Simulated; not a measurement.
# Ge6Ag4Sn2, a composed functional: a self-consistent calculation at fixed positions

Program: an electronic-structure code (development build), plane waves with its own PAW datasets. The cell is a known structure type with other elements put in, at an estimated volume. It was generated, and needn't be a real material.

## Input

Lengths are in Å, energies in eV and positions fractional. Keys for the starting density, mixing and convergence are left out.

```yaml
crystal:
  lattice:
    - [0.0, 3.577381, 0.0]
    - [10.74753, -1.788691, 0.0]
    - [0.485224, 0.0, -6.870036]
  atoms:
    - { symbol: Ge, position: [0.087, 0.174, 0.9884] }
    - { symbol: Ge, position: [0.913, 0.826, 0.0116] }
    - { symbol: Ag, position: [0.5059, 0.0118, 0.7475] }
    - { symbol: Ag, position: [0.4941, 0.9882, 0.2525] }
    - { symbol: Ag, position: [0.3364, 0.6728, 0.7875] }
    - { symbol: Ag, position: [0.6636, 0.3272, 0.2125] }
    - { symbol: Sn, position: [0.1491, 0.2982, 0.7188] }
    - { symbol: Sn, position: [0.8509, 0.7018, 0.2812] }
    - { symbol: Ge, position: [0.0894, 0.1788, 0.472] }
    - { symbol: Ge, position: [0.9106, 0.8212, 0.528] }
    - { symbol: Ge, position: [0.7141, 0.4282, 0.712] }
    - { symbol: Ge, position: [0.2859, 0.5718, 0.288] }
kpoints:
  mp_grid: { grid: [5, 2, 3], shift: [0.0, 0.5, 0.0] }
magnetization:
  spin_polarized: false
scf:
  occupations: { method: gaussian, width: 0.0511 }
  lower_state_search: "off"
hamiltonian:
  pseudopotentials: { kind: paw }
  xc: { exchange: rpbe, correlation: pbe }
basis:
  ecutwfc: 420
```

## Result

- Free energy: -68249.0748 eV per cell, -5687.4229 eV per atom (its zero depends on the PAW datasets)
- Energy extrapolated to zero smearing: -68249.0729 eV per cell
- Valence electrons: 188
- k-points at the start of the run: 15
- Spin: not polarised

Electrons near each atom are the smooth valence density's integral over a sphere (radii in Å: Ge 1.40, Ag 1.40, Sn 1.40). The spheres may overlap, only waves up to 11 Å⁻¹ are summed, and the values aren't ionic charges.

| Atom | Electrons |
|---|---|
| Ge 1 | 12.96 |
| Ge 2 | 12.96 |
| Ag 3 | 17.90 |
| Ag 4 | 17.90 |
| Ag 5 | 17.86 |
| Ag 6 | 17.86 |
| Sn 7 | 13.24 |
| Sn 8 | 13.24 |
| Ge 9 | 12.98 |
| Ge 10 | 12.98 |
| Ge 11 | 13.26 |
| Ge 12 | 13.26 |

Long-wave Fourier components of the smooth valence density, as its integral over the cell times exp(-iG·r), in electrons:

| h k l | d, Å | Re | Im |
|---|---|---|---|
| 0 1 0 | 10.721 | 11.3 | 0.00 |
| 0 0 1 | 6.870 | -2.98 | 0.00 |
| 0 1 1 | 5.979 | 7.20 | 0.00 |
| 0 1 -1 | 5.608 | -0.48 | 0.00 |
| 0 2 0 | 5.360 | -19.1 | 0.00 |
| 0 2 1 | 4.378 | -5.32 | 0.00 |
| 0 2 -1 | 4.089 | -1.96 | 0.00 |
| 0 3 0 | 3.574 | 24.2 | 0.00 |
| 1 0 0 | 3.529 | -0.44 | 0.00 |
| 1 -1 0 | 3.529 | -0.45 | 0.00 |
| 0 0 2 | 3.435 | -47.5 | 0.00 |
| 0 1 2 | 3.340 | 10.5 | 0.00 |
| 0 3 1 | 3.266 | 21.6 | 0.00 |
| 0 1 -2 | 3.206 | 34.9 | 0.00 |

This state isn't known to be the ground state.
